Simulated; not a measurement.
# K2Au2S2, r2SCAN: a self-consistent calculation at fixed positions

Program: an electronic-structure code (development build), plane waves with its own PAW datasets. The cell is strained, with displaced atoms. It was generated, and needn't be a real material.

## Input

Lengths are in Å, energies in eV and positions fractional. Keys for the starting density, mixing and convergence are left out.

```yaml
crystal:
  lattice:
    - [3.021798, 3.602727, -0.046812]
    - [3.28997, -3.818084, -0.046509]
    - [0.096519, 0.000252, -6.286241]
  atoms:
    - { symbol: K, position: [0.411812, 0.663232, 0.719918] }
    - { symbol: K, position: [0.617136, 0.341529, 0.248569] }
    - { symbol: Au, position: [0.983645, 0.978666, 0.011425] }
    - { symbol: Au, position: [0.017722, 0.007372, 0.518382] }
    - { symbol: S, position: [0.816631, 0.224451, 0.76542] }
    - { symbol: S, position: [0.207541, 0.824204, 0.260033] }
kpoints:
  mp_grid: { grid: [4, 4, 3], shift: [0.0, 0.0, 0.0] }
magnetization:
  spin_polarized: false
scf:
  occupations: { method: cold, width: 0.0792 }
  lower_state_search: "off"
hamiltonian:
  pseudopotentials: { kind: paw }
  xc: r2scan
basis:
  ecutwfc: 500
```

## Result

- Free energy: -31227.6271 eV per cell, -5204.6045 eV per atom (its zero depends on the PAW datasets)
- Energy extrapolated to zero smearing: -31227.6271 eV per cell
- Valence electrons: 68
- k-points at the start of the run: 26
- Spin: not polarised

Electrons near each atom are the smooth valence density's integral over a sphere (radii in Å: K 1.40, Au 1.40, S 1.32). The spheres may overlap, only waves up to 11 Å⁻¹ are summed, and the values aren't ionic charges.

| Atom | Electrons |
|---|---|
| K 1 | 7.87 |
| K 2 | 7.87 |
| Au 3 | 18.31 |
| Au 4 | 18.29 |
| S 5 | 5.74 |
| S 6 | 5.95 |

Long-wave Fourier components of the smooth valence density, as the integral over the cell of the density times exp(-iG·r), in electrons:

| h k l | d, Å | Re | Im |
|---|---|---|---|
| 0 0 1 | 6.284 | -1.11 | 0.59 |
| 0 1 0 | 4.973 | 26.8 | 1.06 |
| 1 0 0 | 4.640 | 22.7 | 0.62 |
| 0 1 1 | 3.944 | -2.53 | 0.66 |
| 0 1 -1 | 3.857 | 3.49 | 1.18 |
| 1 0 1 | 3.775 | 1.69 | 4.69 |
| 1 -1 0 | 3.704 | 20.6 | -1.69 |
| 1 0 -1 | 3.692 | 0.36 | 3.55 |
| 1 -1 1 | 3.193 | -13.9 | 0.69 |
| 1 -1 -1 | 3.188 | 13.8 | -1.43 |
| 1 1 0 | 3.149 | 38.9 | -1.33 |
| 0 0 2 | 3.142 | 8.02 | -5.65 |
| 1 1 1 | 2.850 | 3.02 | 4.71 |
| 1 1 -1 | 2.782 | -4.61 | 4.61 |

This state isn't known to be the ground state.
